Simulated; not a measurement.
# Ti2Na4, r2SCAN +U: a self-consistent calculation at fixed positions

Program: an electronic-structure code (development build), plane waves with its own PAW datasets. The cell is a known structure type with other elements put in, at an estimated volume. It was generated, and needn't be a real material.

## Input

Lengths are in Å, energies in eV and positions fractional. Keys for the starting density, mixing and convergence are left out.

```yaml
crystal:
  lattice:
    - [1.59115, 2.755952, 0.0]
    - [-1.59115, 2.755952, 0.0]
    - [0.0, 0.0, 12.509041]
  atoms:
    - { symbol: Ti, position: [0.33333, 0.33334, 0.25] }
    - { symbol: Ti, position: [0.66667, 0.66666, 0.75] }
    - { symbol: Na, position: [0.33333, 0.33334, 0.62] }
    - { symbol: Na, position: [0.66667, 0.66666, 0.12] }
    - { symbol: Na, position: [0.33333, 0.33334, 0.88] }
    - { symbol: Na, position: [0.66667, 0.66666, 0.38] }
kpoints:
  mp_grid: { grid: [6, 6, 2], shift: [0.0, 0.0, 0.0] }
magnetization:
  spin_polarized: false
scf:
  occupations: { method: fermi_dirac }
  lower_state_search: "off"
hamiltonian:
  pseudopotentials: { kind: paw }
  xc: r2scan
  hubbard:
    projectors: all-electron-ortho-atomic
    sites: [{ species: Ti, l: d, u_eff: 6.65 }]
basis:
  ecutwfc: 500
```

## Result

- Free energy: -10939.2859 eV per cell, -1823.2143 eV per atom (its zero depends on the PAW datasets)
- Energy extrapolated to zero smearing: -10939.2160 eV per cell
- Valence electrons: 60
- k-points at the start of the run: 14
- Spin: not polarised

Electrons near each atom are the smooth valence density's integral over a sphere (radii in Å: Ti 1.40, Na 1.40). The spheres may overlap, only waves up to 11 Å⁻¹ are summed, and the values aren't ionic charges.

| Atom | Electrons |
|---|---|
| Ti 1 | 10.89 |
| Ti 2 | 10.89 |
| Na 3 | 8.74 |
| Na 4 | 8.74 |
| Na 5 | 8.74 |
| Na 6 | 8.74 |

Eigenvalues of the Hubbard occupation matrices (for one spin):

- Ti 1 3d: 0.04 0.04 0.10 0.65 0.65
- Ti 2 3d: 0.04 0.04 0.10 0.65 0.65

Long-wave Fourier components of the smooth valence density, as its integral over the cell times exp(-iG·r), in electrons:

| h k l | d, Å | Re | Im |
|---|---|---|---|
| 0 0 2 | 6.255 | -19.0 | 0.00 |
| 0 0 4 | 3.127 | -10.7 | 0.00 |
| 1 1 0 | 2.756 | -19.1 | 0.00 |
| 0 1 0 | 2.756 | -19.1 | 0.00 |
| 1 0 0 | 2.756 | -19.1 | 0.00 |
| 1 1 1 | 2.691 | -3.93 | 0.00 |
| 1 1 -1 | 2.691 | 3.93 | 0.00 |
| 0 1 1 | 2.691 | 3.93 | 0.00 |
| 0 1 -1 | 2.691 | -3.93 | 0.00 |
| 1 0 1 | 2.691 | 3.93 | 0.00 |
| 1 0 -1 | 2.691 | -3.93 | 0.00 |
| 1 1 2 | 2.522 | 5.34 | 0.00 |
| 1 1 -2 | 2.522 | 5.34 | 0.00 |
| 0 1 2 | 2.522 | 5.34 | 0.00 |

A later search on this cell and these settings reached a state 712 meV per atom lower, so the state above isn't the ground state.
